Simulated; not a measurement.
# Cl12K, r2SCAN: a self-consistent calculation at fixed positions

Program: an electronic-structure code (development build), plane waves with its own PAW datasets. The system is an isolated atom, molecule or cluster in a periodic box.

## Input

Lengths are in Å, energies in eV and positions fractional. Keys for the starting density, mixing and convergence are left out.

```yaml
crystal:
  lattice:
    - [14.999377, 0.0, 0.0]
    - [0.0, 15.239921, 0.0]
    - [0.0, 0.0, 15.381236]
  atoms:
    - { symbol: Cl, position: [0.520768936, 0.300790008, 0.439689239] }
    - { symbol: Cl, position: [0.523953608, 0.358663786, 0.650043157] }
    - { symbol: Cl, position: [0.694386249, 0.417926217, 0.515181305] }
    - { symbol: K, position: [0.494682127, 0.498392366, 0.49563753] }
    - { symbol: Cl, position: [0.339411388, 0.441767474, 0.636167193] }
    - { symbol: Cl, position: [0.337592423, 0.383692315, 0.421367799] }
    - { symbol: Cl, position: [0.305613751, 0.597741025, 0.477579758] }
    - { symbol: Cl, position: [0.658924733, 0.558717802, 0.379317844] }
    - { symbol: Cl, position: [0.456170883, 0.65183593, 0.356786394] }
    - { symbol: Cl, position: [0.488477795, 0.437836127, 0.298026489] }
    - { symbol: Cl, position: [0.667037226, 0.608027357, 0.56615247] }
    - { symbol: Cl, position: [0.461723217, 0.699209992, 0.551460961] }
    - { symbol: Cl, position: [0.498307376, 0.543467686, 0.701973511] }
kpoints:
  mp_grid: { grid: [1, 1, 1], shift: [0.0, 0.0, 0.0] }
magnetization:
  spin_polarized: true
scf:
  occupations: { method: fermi_dirac }
hamiltonian:
  pseudopotentials: { kind: paw }
  xc: r2scan
basis:
  ecutwfc: 500
```

## Result

- Free energy: -14539.9013 eV per cell, -1118.4539 eV per atom (its zero depends on the PAW datasets)
- Energy extrapolated to zero smearing: -14539.7595 eV per cell
- Valence electrons: 93
- k-points at the start of the run: 1
- Spin: collinear
- Total spin moment of the cell: about 11.0 μB

Electrons near each atom are the smooth valence density's integral over a sphere (radii in Å: Cl 1.28, K 1.40). The spheres may overlap, only waves up to 11 Å⁻¹ are summed, and the values aren't ionic charges. The spin moments are the program's own, from other spheres that don't overlap.

| Atom | Electrons | Spin moment, μB |
|---|---|---|
| Cl 1 | 5.87 | 0.85 |
| Cl 2 | 5.87 | 0.85 |
| Cl 3 | 5.87 | 0.86 |
| K 4 | 7.84 | -0.01 |
| Cl 5 | 5.86 | 0.86 |
| Cl 6 | 5.87 | 0.85 |
| Cl 7 | 5.87 | 0.86 |
| Cl 8 | 5.87 | 0.85 |
| Cl 9 | 5.87 | 0.86 |
| Cl 10 | 5.87 | 0.85 |
| Cl 11 | 5.87 | 0.85 |
| Cl 12 | 5.87 | 0.85 |
| Cl 13 | 5.87 | 0.86 |

Long-wave Fourier components of the smooth valence density, as its integral over the cell times exp(-iG·r), in electrons:

| h k l | d, Å | Re | Im |
|---|---|---|---|
| 0 0 1 | 15.381 | -68.9 | -0.78 |
| 0 1 0 | 15.240 | -68.5 | -0.27 |
| 1 0 0 | 14.999 | -67.7 | -2.40 |
| 0 1 1 | 10.826 | 49.9 | -1.09 |
| 0 1 -1 | 10.826 | 49.0 | -0.57 |
| 1 0 1 | 10.739 | 47.5 | 1.51 |
| 1 0 -1 | 10.739 | 47.9 | 0.47 |
| 1 1 0 | 10.690 | 47.9 | 1.74 |
| 1 -1 0 | 10.690 | 48.6 | -0.04 |
| 1 1 1 | 8.778 | -34.4 | 0.44 |
| 1 1 -1 | 8.778 | -32.3 | 0.17 |
| 1 -1 1 | 8.778 | -33.0 | 0.57 |
| 1 -1 -1 | 8.778 | -31.0 | -0.39 |
| 0 0 2 | 7.691 | 23.1 | 2.44 |

This state isn't known to be the ground state.
